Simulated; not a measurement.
# S8Mg2Sc4, PBE: a self-consistent calculation at fixed positions

Program: an electronic-structure code (development build), plane waves with its own PAW datasets. The cell matches entry 1536490 of the Crystallography Open Database, at 0.991 times its volume per atom.

## Input

Lengths are in Å, energies in eV and positions fractional. Keys for the starting density, mixing and convergence are left out.

```yaml
crystal:
  lattice:
    - [0.0, 5.297804, 5.297804]
    - [5.297804, 0.0, 5.297804]
    - [5.297804, 5.297804, 0.0]
  atoms:
    - { symbol: S, position: [0.383, 0.383, 0.383] }
    - { symbol: S, position: [0.399, 0.867, 0.867] }
    - { symbol: S, position: [0.383, 0.383, 0.851] }
    - { symbol: S, position: [0.867, 0.399, 0.867] }
    - { symbol: S, position: [0.851, 0.383, 0.383] }
    - { symbol: S, position: [0.867, 0.867, 0.867] }
    - { symbol: S, position: [0.383, 0.851, 0.383] }
    - { symbol: S, position: [0.867, 0.867, 0.399] }
    - { symbol: Mg, position: [0.0, 0.0, 0.0] }
    - { symbol: Mg, position: [0.25, 0.25, 0.25] }
    - { symbol: Sc, position: [0.625, 0.625, 0.625] }
    - { symbol: Sc, position: [0.125, 0.625, 0.625] }
    - { symbol: Sc, position: [0.625, 0.625, 0.125] }
    - { symbol: Sc, position: [0.625, 0.125, 0.625] }
kpoints:
  mp_grid: { grid: [3, 3, 3], shift: [0.0, 0.0, 0.0] }
magnetization:
  spin_polarized: false
scf:
  occupations: { method: gaussian, width: 0.1314 }
  lower_state_search: "off"
hamiltonian:
  pseudopotentials: { kind: paw }
  xc: pbe
basis:
  ecutwfc: 420
```

## Result

- Free energy: -19632.5208 eV per cell, -1402.3229 eV per atom (its zero depends on the PAW datasets)
- Energy extrapolated to zero smearing: -19632.5208 eV per cell
- Valence electrons: 112
- k-points at the start of the run: 4
- Spin: not polarised

Electrons near each atom are the smooth valence density's integral over a sphere (radii in Å: S 1.32, Mg 1.40, Sc 1.40). The spheres may overlap, only waves up to 11 Å⁻¹ are summed, and the values aren't ionic charges.

| Atom | Electrons |
|---|---|
| S 1 | 5.46 |
| S 2 | 5.46 |
| S 3 | 5.46 |
| S 4 | 5.46 |
| S 5 | 5.46 |
| S 6 | 5.46 |
| S 7 | 5.46 |
| S 8 | 5.46 |
| Mg 9 | 9.07 |
| Mg 10 | 9.07 |
| Sc 11 | 9.59 |
| Sc 12 | 9.59 |
| Sc 13 | 9.59 |
| Sc 14 | 9.59 |

Long-wave Fourier components of the smooth valence density, as its integral over the cell times exp(-iG·r), in electrons:

| h k l | d, Å | Re | Im |
|---|---|---|---|
| 0 1 0 | 6.117 | -6.37 | 6.37 |
| 1 0 0 | 6.117 | -6.37 | 6.37 |
| 1 1 1 | 6.117 | -6.37 | -6.37 |
| 0 0 1 | 6.117 | -6.37 | 6.37 |
| 1 -1 0 | 3.746 | 15.6 | 0.00 |
| 1 2 1 | 3.746 | 15.6 | 0.00 |
| 2 1 1 | 3.746 | 15.6 | 0.00 |
| 0 1 -1 | 3.746 | 15.6 | 0.00 |
| 1 0 -1 | 3.746 | 15.6 | 0.00 |
| 1 1 2 | 3.746 | 15.6 | 0.00 |
| 0 2 1 | 3.195 | 16.1 | 16.1 |
| 2 0 1 | 3.195 | 16.1 | 16.1 |
| 1 -1 1 | 3.195 | 16.1 | -16.1 |
| 1 -1 -1 | 3.195 | 16.1 | 16.1 |

This state isn't known to be the ground state.
